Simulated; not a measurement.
# In8As8Ca4P, PBE: a self-consistent calculation at fixed positions

Program: an electronic-structure code (development build), plane waves with its own PAW datasets. The cell is a crystal's, with a point defect. It was generated, and needn't be a real material. It carries a charge of +2 e.

## Input

Lengths are in Å, energies in eV and positions fractional. Keys for the starting density, mixing and convergence are left out.

```yaml
crystal:
  lattice:
    - [6.064002, 3.441204, 0.032797]
    - [-2.101723, 3.580442, 0.033757]
    - [-0.002053, 0.165381, 17.137732]
  atoms:
    - { symbol: In, position: [0.16128, 0.49169, 0.167276] }
    - { symbol: In, position: [0.667595, 0.984991, 0.17269] }
    - { symbol: In, position: [0.329834, 0.992866, 0.672942] }
    - { symbol: In, position: [0.820264, 0.499776, 0.671268] }
    - { symbol: In, position: [0.158398, 0.479972, 0.331068] }
    - { symbol: In, position: [0.657689, 0.022236, 0.335855] }
    - { symbol: In, position: [0.330254, 0.998746, 0.829403] }
    - { symbol: In, position: [0.815611, 0.506454, 0.821855] }
    - { symbol: As, position: [0.162341, 0.494398, 0.600636] }
    - { symbol: As, position: [0.667518, 0.99424, 0.593774] }
    - { symbol: As, position: [0.331119, 0.018118, 0.102759] }
    - { symbol: As, position: [0.831329, 0.500899, 0.105672] }
    - { symbol: As, position: [0.16679, 0.479468, 0.899788] }
    - { symbol: As, position: [0.666524, 0.991468, 0.900696] }
    - { symbol: As, position: [0.341263, 0.999693, 0.400504] }
    - { symbol: As, position: [0.840636, 0.488698, 0.392176] }
    - { symbol: Ca, position: [0.007525, 0.993273, 0.997367] }
    - { symbol: Ca, position: [0.504064, 0.485561, 0.009814] }
    - { symbol: Ca, position: [0.994187, 0.99416, 0.50076] }
    - { symbol: Ca, position: [0.492109, 0.486139, 0.505683] }
    - { symbol: P, position: [0.525461, 0.551029, 0.778635] }
kpoints:
  mp_grid: { grid: [3, 4, 1], shift: [0.5, 0.0, 0.5] }
magnetization:
  spin_polarized: false
scf:
  occupations: { method: fermi_dirac, width: 0.0102 }
  lower_state_search: "off"
hamiltonian:
  pseudopotentials: { kind: paw }
  xc: pbe
total_charge: 2
basis:
  ecutwfc: 420
```

## Result

- Free energy: -91679.9221 eV per cell, -4365.7106 eV per atom (its zero depends on the PAW datasets)
- Energy extrapolated to zero smearing: -91679.9186 eV per cell
- Valence electrons: 267
- k-points at the start of the run: 7
- Spin: not polarised

Electrons near each atom are the smooth valence density's integral over a sphere (radii in Å: In 1.40, As 1.40, Ca 1.40, P 1.39). The spheres may overlap, only waves up to 11 Å⁻¹ are summed, and the values aren't ionic charges.

| Atom | Electrons |
|---|---|
| In 1 | 11.55 |
| In 2 | 11.50 |
| In 3 | 11.48 |
| In 4 | 11.55 |
| In 5 | 11.53 |
| In 6 | 11.59 |
| In 7 | 11.65 |
| In 8 | 11.81 |
| As 9 | 14.15 |
| As 10 | 14.19 |
| As 11 | 14.23 |
| As 12 | 14.23 |
| As 13 | 14.11 |
| As 14 | 14.14 |
| As 15 | 14.22 |
| As 16 | 14.27 |
| Ca 17 | 8.48 |
| Ca 18 | 8.50 |
| Ca 19 | 8.49 |
| Ca 20 | 8.51 |
| P 21 | 4.69 |

Long-wave Fourier components of the smooth valence density, as the integral over the cell of the density times exp(-iG·r), in electrons:

| h k l | d, Å | Re | Im |
|---|---|---|---|
| 0 0 1 | 17.135 | -0.30 | 3.80 |
| 0 0 2 | 8.568 | 13.4 | 0.34 |
| 1 0 0 | 6.971 | -5.01 | 1.60 |
| 1 0 1 | 6.479 | -0.79 | -6.06 |
| 1 0 -1 | 6.436 | -0.28 | 3.92 |
| 0 0 3 | 5.712 | -3.31 | -5.58 |
| 1 0 2 | 5.433 | 2.04 | -3.58 |
| 1 0 -2 | 5.382 | 2.76 | -1.09 |
| 1 0 3 | 4.439 | 2.99 | 3.49 |
| 1 0 -3 | 4.398 | 3.08 | -4.52 |
| 0 0 4 | 4.284 | -80.4 | -4.94 |
| 0 1 0 | 4.151 | -2.80 | -4.08 |
| 0 1 1 | 4.050 | -5.22 | -1.78 |
| 0 1 -1 | 4.019 | 3.12 | 2.67 |

This state isn't known to be the ground state.
